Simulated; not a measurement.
# Au4Yb4Sb4, PBE: a self-consistent calculation at fixed positions

Program: an electronic-structure code (development build), plane waves with its own PAW datasets. The cell is a slab in vacuum. It was generated, and needn't be a real material.

## Input

Lengths are in Å, energies in eV and positions fractional. Keys for the starting density, mixing and convergence are left out.

```yaml
crystal:
  lattice:
    - [4.524944, 0.0, 0.0]
    - [-2.262438, -3.924121, 0.0]
    - [0.0, 0.0, 26.841765]
  atoms:
    - { symbol: Au, position: [0.639732, 0.315498, 0.197164] }
    - { symbol: Au, position: [0.615523, 0.319217, 0.478801] }
    - { symbol: Au, position: [0.353635, 0.629243, 0.053174] }
    - { symbol: Au, position: [0.275012, 0.685243, 0.32904] }
    - { symbol: Yb, position: [0.97687, 0.978461, 0.262617] }
    - { symbol: Yb, position: [0.999627, 0.02048, 0.526374] }
    - { symbol: Yb, position: [0.008744, 0.043969, 0.11264] }
    - { symbol: Yb, position: [0.049963, 0.008728, 0.389463] }
    - { symbol: Sb, position: [0.628023, 0.341827, 0.036169] }
    - { symbol: Sb, position: [0.673423, 0.358435, 0.316432] }
    - { symbol: Sb, position: [0.286419, 0.647371, 0.170344] }
    - { symbol: Sb, position: [0.274151, 0.629034, 0.451722] }
kpoints:
  mp_grid: { grid: [5, 5, 1], shift: [0.0, 0.0, 0.0] }
magnetization:
  spin_polarized: false
scf:
  occupations: { method: fermi_dirac }
  lower_state_search: "off"
hamiltonian:
  pseudopotentials: { kind: paw }
  xc: pbe
basis:
  ecutwfc: 420
```

## Result

- Free energy: -133719.0973 eV per cell, -11143.2581 eV per atom (its zero depends on the PAW datasets)
- Energy extrapolated to zero smearing: -133718.8675 eV per cell
- Valence electrons: 232
- k-points at the start of the run: 13
- Spin: not polarised

Electrons near each atom are the smooth valence density's integral over a sphere (radii in Å: Au 1.40, Yb 1.40, Sb 1.40). The spheres may overlap, only waves up to 11 Å⁻¹ are summed, and the values aren't ionic charges.

| Atom | Electrons |
|---|---|
| Au 1 | 17.97 |
| Au 2 | 18.06 |
| Au 3 | 18.16 |
| Au 4 | 18.20 |
| Yb 5 | 22.15 |
| Yb 6 | 22.08 |
| Yb 7 | 22.12 |
| Yb 8 | 22.19 |
| Sb 9 | 13.40 |
| Sb 10 | 13.53 |
| Sb 11 | 13.32 |
| Sb 12 | 13.34 |

Long-wave Fourier components of the smooth valence density, as the integral over the cell of the density times exp(-iG·r), in electrons:

| h k l | d, Å | Re | Im |
|---|---|---|---|
| 0 0 1 | 26.842 | -27.9 | -128 |
| 0 0 2 | 13.421 | 22.0 | -5.98 |
| 0 0 3 | 8.947 | -17.9 | -31.6 |
| 0 0 4 | 6.710 | 18.8 | -25.2 |
| 0 0 5 | 5.368 | -28.7 | -8.42 |
| 0 0 6 | 4.474 | 19.7 | -15.9 |
| 0 1 0 | 3.924 | 20.3 | -9.71 |
| 1 0 0 | 3.920 | 26.8 | -12.8 |
| 1 -1 0 | 3.920 | 28.9 | -6.50 |
| 0 1 1 | 3.883 | -21.9 | -7.14 |
| 0 1 -1 | 3.883 | -21.8 | 12.0 |
| 1 0 1 | 3.879 | -31.6 | -13.1 |
| 1 0 -1 | 3.879 | -15.6 | 17.9 |
| 1 -1 1 | 3.879 | -16.6 | 4.16 |

This state isn't known to be the ground state.
